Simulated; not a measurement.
# Au4Ba2P8, PBE: a self-consistent calculation at fixed positions

Program: an electronic-structure code (development build), plane waves with its own PAW datasets. The cell is disordered. It was generated, and needn't be a real material.

## Input

Lengths are in Å, energies in eV and positions fractional. Keys for the starting density, mixing and convergence are left out.

```yaml
crystal:
  lattice:
    - [6.84104, -1.781337, -0.109782]
    - [0.070082, 7.612237, 1.388146]
    - [-0.307431, -1.267553, 5.83429]
  atoms:
    - { symbol: Au, position: [0.432916, 0.943982, 0.754686] }
    - { symbol: Au, position: [0.2288, 0.708207, 0.071732] }
    - { symbol: Au, position: [0.647975, 0.720875, 0.997179] }
    - { symbol: Au, position: [0.094176, 0.021842, 0.028825] }
    - { symbol: Ba, position: [0.465745, 0.569455, 0.487406] }
    - { symbol: Ba, position: [0.871472, 0.990251, 0.5232] }
    - { symbol: P, position: [0.278047, 0.212456, 0.703432] }
    - { symbol: P, position: [0.824443, 0.467079, 0.093637] }
    - { symbol: P, position: [0.616917, 0.237487, 0.326548] }
    - { symbol: P, position: [0.085276, 0.689121, 0.643513] }
    - { symbol: P, position: [0.73764, 0.074233, 0.023862] }
    - { symbol: P, position: [0.029743, 0.382598, 0.379593] }
    - { symbol: P, position: [0.73228, 0.345113, 0.710297] }
    - { symbol: P, position: [0.076454, 0.409858, 0.836779] }
kpoints:
  mp_grid: { grid: [3, 3, 3], shift: [0.5, 0.0, 0.0] }
magnetization:
  spin_polarized: false
scf:
  occupations: { method: fermi_dirac }
  lower_state_search: "off"
hamiltonian:
  pseudopotentials: { kind: paw }
  xc: pbe
basis:
  ecutwfc: 420
```

## Result

- Free energy: -70539.9741 eV per cell, -5038.5696 eV per atom (its zero depends on the PAW datasets)
- Energy extrapolated to zero smearing: -70539.8529 eV per cell
- Valence electrons: 136
- k-points at the start of the run: 14
- Spin: not polarised

Electrons near each atom are the smooth valence density's integral over a sphere (radii in Å: Au 1.40, Ba 1.40, P 1.39). The spheres may overlap, only waves up to 11 Å⁻¹ are summed, and the values aren't ionic charges.

| Atom | Electrons |
|---|---|
| Au 1 | 17.81 |
| Au 2 | 17.77 |
| Au 3 | 17.77 |
| Au 4 | 17.75 |
| Ba 5 | 7.43 |
| Ba 6 | 7.44 |
| P 7 | 4.35 |
| P 8 | 4.47 |
| P 9 | 4.34 |
| P 10 | 4.23 |
| P 11 | 4.35 |
| P 12 | 4.25 |
| P 13 | 4.35 |
| P 14 | 4.46 |

Long-wave Fourier components of the smooth valence density, as its integral over the cell times exp(-iG·r), in electrons:

| h k l | d, Å | Re | Im |
|---|---|---|---|
| 0 1 0 | 7.503 | 17.1 | 25.8 |
| 1 0 0 | 6.859 | -3.20 | -10.3 |
| 0 0 1 | 5.974 | 34.0 | 12.1 |
| 1 -1 0 | 5.812 | -5.87 | 7.89 |
| 0 1 -1 | 4.762 | 9.54 | 10.6 |
| 0 1 1 | 4.589 | 10.3 | 36.5 |
| 1 0 -1 | 4.551 | 3.12 | 5.77 |
| 1 1 0 | 4.543 | 10.4 | -20.8 |
| 1 0 1 | 4.460 | 9.11 | -20.7 |
| 1 -1 1 | 4.191 | 5.52 | -10.5 |
| 1 -1 -1 | 4.141 | 2.77 | 6.28 |
| 0 2 0 | 3.752 | 4.38 | -7.01 |
| 1 -2 0 | 3.689 | 14.4 | -2.18 |
| 1 1 -1 | 3.681 | -5.03 | 0.88 |

This state isn't known to be the ground state.
